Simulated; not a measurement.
# Al2Cd4H2, r2SCAN: a self-consistent calculation at fixed positions

Program: an electronic-structure code (development build), plane waves with its own PAW datasets. The cell is a known structure type with other elements put in, at an estimated volume. It was generated, and needn't be a real material.

## Input

Lengths are in Å, energies in eV and positions fractional. Keys for the starting density, mixing and convergence are left out.

```yaml
crystal:
  lattice:
    - [3.539641, 0.0, 0.0]
    - [1.769821, -7.532199, 0.0]
    - [0.0, 0.0, -4.564857]
  atoms:
    - { symbol: Al, position: [0.6834, 0.6332, 0.75] }
    - { symbol: Al, position: [0.3166, 0.3668, 0.25] }
    - { symbol: Cd, position: [0.2901, 0.4198, 0.7687] }
    - { symbol: Cd, position: [0.7099, 0.5802, 0.2687] }
    - { symbol: Cd, position: [0.0818, 0.8364, 0.7656] }
    - { symbol: Cd, position: [0.9182, 0.1636, 0.2656] }
    - { symbol: H, position: [0.0202, 0.9596, 0.6196] }
    - { symbol: H, position: [0.9798, 0.0404, 0.1196] }
kpoints:
  mp_grid: { grid: [5, 3, 4], shift: [0.5, 0.5, 0.5] }
magnetization:
  spin_polarized: false
scf:
  occupations: { method: fermi_dirac, width: 0.0323 }
  lower_state_search: "off"
hamiltonian:
  pseudopotentials: { kind: paw }
  xc: r2scan
basis:
  ecutwfc: 500
```

## Result

- Free energy: -34166.6540 eV per cell, -4270.8317 eV per atom (its zero depends on the PAW datasets)
- Energy extrapolated to zero smearing: -34166.6502 eV per cell
- Valence electrons: 88
- k-points at the start of the run: 16
- Spin: not polarised

Electrons near each atom are the smooth valence density's integral over a sphere (radii in Å: Al 1.40, Cd 1.40, H 0.66). The spheres may overlap, only waves up to 11 Å⁻¹ are summed, and the values aren't ionic charges.

| Atom | Electrons |
|---|---|
| Al 1 | 3.15 |
| Al 2 | 3.15 |
| Cd 3 | 19.33 |
| Cd 4 | 19.33 |
| Cd 5 | 19.56 |
| Cd 6 | 19.56 |
| H 7 | 1.41 |
| H 8 | 1.41 |

Long-wave Fourier components of the smooth valence density, as its integral over the cell times exp(-iG·r), in electrons:

| h k l | d, Å | Re | Im |
|---|---|---|---|
| 0 1 0 | 7.532 | -14.6 | 0.00 |
| 0 1 1 | 3.904 | -13.6 | 0.51 |
| 0 1 -1 | 3.904 | 13.6 | 0.51 |
| 0 2 0 | 3.766 | 3.24 | 0.00 |
| 1 0 0 | 3.446 | 18.9 | 0.00 |
| 1 1 0 | 3.446 | 18.9 | 0.00 |
| 0 2 1 | 2.905 | -44.5 | 4.31 |
| 0 2 -1 | 2.905 | 44.5 | 4.31 |
| 1 2 0 | 2.893 | 20.9 | 0.00 |
| 1 -1 0 | 2.893 | 20.9 | 0.00 |
| 1 1 1 | 2.750 | -36.1 | 3.95 |
| 1 1 -1 | 2.750 | 36.1 | 3.95 |
| 1 0 1 | 2.750 | 36.1 | -3.96 |
| 1 0 -1 | 2.750 | -36.1 | -3.96 |

This state isn't known to be the ground state.
